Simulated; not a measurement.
# Ag3Bi3Se6, a composed functional: a self-consistent calculation at fixed positions

Program: an electronic-structure code (development build), plane waves with its own PAW datasets. The cell is a known structure type with other elements put in, at an estimated volume, with no exact symmetry. It was generated, and needn't be a real material.

## Input

Lengths are in Å, energies in eV and positions fractional. Keys for the starting density, mixing and convergence are left out.

```yaml
crystal:
  lattice:
    - [1.98916368, 3.58381384, 0.04341731]
    - [-2.18322127, 3.69585385, -0.06373153]
    - [0.5017822, -0.05492315, 20.79074879]
  atoms:
    - { symbol: Ag, position: [0.96016, 0.987629, 0.99922] }
    - { symbol: Ag, position: [0.345057, 0.299063, 0.667433] }
    - { symbol: Ag, position: [0.750419, 0.634566, 0.332163] }
    - { symbol: Bi, position: [0.03181, 0.008577, 0.501159] }
    - { symbol: Bi, position: [0.335121, 0.357763, 0.169178] }
    - { symbol: Bi, position: [0.656282, 0.664772, 0.83861] }
    - { symbol: Se, position: [0.980179, 0.004158, 0.257659] }
    - { symbol: Se, position: [0.976404, 0.016078, 0.749598] }
    - { symbol: Se, position: [0.350197, 0.30428, 0.920235] }
    - { symbol: Se, position: [0.677343, 0.637682, 0.071138] }
    - { symbol: Se, position: [0.312254, 0.342771, 0.402322] }
    - { symbol: Se, position: [0.617882, 0.686646, 0.595758] }
kpoints:
  mp_grid: { grid: [5, 5, 1], shift: [0.5, 0.5, 0.5] }
magnetization:
  spin_polarized: false
scf:
  occupations: { method: fermi_dirac }
  lower_state_search: "off"
hamiltonian:
  pseudopotentials: { kind: paw }
  xc: { exchange: rpbe, correlation: lda }
basis:
  ecutwfc: 420
```

## Result

- Free energy: -93569.6682 eV per cell, -7797.4724 eV per atom (its zero depends on the PAW datasets)
- Energy extrapolated to zero smearing: -93569.6590 eV per cell
- Valence electrons: 198
- k-points at the start of the run: 13
- Spin: not polarised

Electrons near each atom are the smooth valence density's integral over a sphere (radii in Å: Ag 1.40, Bi 1.40, Se 1.40). The spheres may overlap, only waves up to 11 Å⁻¹ are summed, and the values aren't ionic charges.

| Atom | Electrons |
|---|---|
| Ag 1 | 17.92 |
| Ag 2 | 17.92 |
| Ag 3 | 18.01 |
| Bi 4 | 12.60 |
| Bi 5 | 12.61 |
| Bi 6 | 12.65 |
| Se 7 | 14.99 |
| Se 8 | 14.98 |
| Se 9 | 15.03 |
| Se 10 | 14.95 |
| Se 11 | 14.99 |
| Se 12 | 14.96 |

Long-wave Fourier components of the smooth valence density, as the integral over the cell of the density times exp(-iG·r), in electrons:

| h k l | d, Å | Re | Im |
|---|---|---|---|
| 0 0 1 | 20.771 | 1.79 | 0.44 |
| 0 0 2 | 10.386 | -2.03 | 3.09 |
| 0 0 3 | 6.924 | 27.6 | 2.81 |
| 0 0 4 | 5.193 | -2.31 | -2.91 |
| 0 0 5 | 4.154 | 2.50 | -1.89 |
| 0 1 0 | 3.700 | 0.06 | -4.33 |
| 0 1 -1 | 3.671 | -1.75 | -7.19 |
| 1 1 0 | 3.636 | -2.63 | 3.64 |
| 0 1 1 | 3.614 | 10.5 | 9.36 |
| 1 1 -1 | 3.583 | 8.23 | 3.91 |
| 1 1 1 | 3.579 | 8.33 | 7.38 |
| 0 1 -2 | 3.537 | -2.63 | 5.80 |
| 1 0 0 | 3.533 | 2.99 | 5.18 |
| 1 0 1 | 3.507 | 10.1 | -2.72 |

This state isn't known to be the ground state.
